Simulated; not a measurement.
# Se4Na4K4, PBEsol: a self-consistent calculation at fixed positions

Program: an electronic-structure code (development build), plane waves with its own PAW datasets. The cell is strained, with displaced atoms. It was generated, and needn't be a real material.

## Input

Lengths are in Å, energies in eV and positions fractional. Keys for the starting density, mixing and convergence are left out.

```yaml
crystal:
  lattice:
    - [8.256579, -0.059122, -0.084037]
    - [-0.035321, 4.752703, -0.064376]
    - [-0.090165, -0.115615, 8.755987]
  atoms:
    - { symbol: Se, position: [0.200487, 0.237619, 0.373968] }
    - { symbol: Se, position: [0.246681, 0.756525, 0.897043] }
    - { symbol: Se, position: [0.656456, 0.222595, 0.105225] }
    - { symbol: Se, position: [0.828937, 0.651826, 0.632841] }
    - { symbol: Na, position: [0.340376, 0.183784, 0.098335] }
    - { symbol: Na, position: [0.108022, 0.6951, 0.588272] }
    - { symbol: Na, position: [0.840107, 0.242465, 0.423676] }
    - { symbol: Na, position: [0.641007, 0.634968, 0.907414] }
    - { symbol: K, position: [0.452183, 0.250639, 0.676342] }
    - { symbol: K, position: [0.9785, 0.823719, 0.163507] }
    - { symbol: K, position: [0.975691, 0.225416, 0.828816] }
    - { symbol: K, position: [0.491886, 0.787522, 0.34165] }
kpoints:
  mp_grid: { grid: [2, 4, 2], shift: [0.5, 0.5, 0.5] }
magnetization:
  spin_polarized: false
scf:
  occupations: { method: methfessel_paxton, width: 0.0187 }
  lower_state_search: "off"
hamiltonian:
  pseudopotentials: { kind: paw }
  xc: pbesol
basis:
  ecutwfc: 420
```

## Result

- Free energy: -33675.6640 eV per cell, -2806.3053 eV per atom (its zero depends on the PAW datasets)
- Energy extrapolated to zero smearing: -33675.6640 eV per cell
- Valence electrons: 136
- k-points at the start of the run: 8
- Spin: not polarised

Electrons near each atom are the smooth valence density's integral over a sphere (radii in Å: Se 1.40, Na 1.40, K 1.40). The spheres may overlap, only waves up to 11 Å⁻¹ are summed, and the values aren't ionic charges.

| Atom | Electrons |
|---|---|
| Se 1 | 15.00 |
| Se 2 | 14.99 |
| Se 3 | 15.01 |
| Se 4 | 15.09 |
| Na 5 | 8.42 |
| Na 6 | 8.48 |
| Na 7 | 8.31 |
| Na 8 | 8.32 |
| K 9 | 7.83 |
| K 10 | 7.85 |
| K 11 | 7.87 |
| K 12 | 7.84 |

Long-wave Fourier components of the smooth valence density, as the integral over the cell of the density times exp(-iG·r), in electrons:

| h k l | d, Å | Re | Im |
|---|---|---|---|
| 0 0 1 | 8.752 | 2.63 | 1.23 |
| 1 0 0 | 8.255 | 5.28 | -2.98 |
| 1 0 -1 | 6.068 | -13.3 | -9.02 |
| 1 0 1 | 5.944 | -19.7 | 7.50 |
| 0 1 0 | 4.751 | -2.57 | -4.84 |
| 0 0 2 | 4.376 | 5.33 | -0.37 |
| 0 1 -1 | 4.223 | 33.9 | 17.7 |
| 1 -1 0 | 4.145 | -3.69 | -19.7 |
| 0 1 1 | 4.129 | -17.9 | -14.7 |
| 2 0 0 | 4.127 | -18.5 | -2.53 |
| 1 1 0 | 4.091 | -1.24 | -0.92 |
| 1 0 -2 | 3.900 | -25.4 | -1.13 |
| 1 0 2 | 3.834 | 23.5 | 1.52 |
| 1 -1 1 | 3.765 | -0.98 | -8.77 |

This state isn't known to be the ground state.
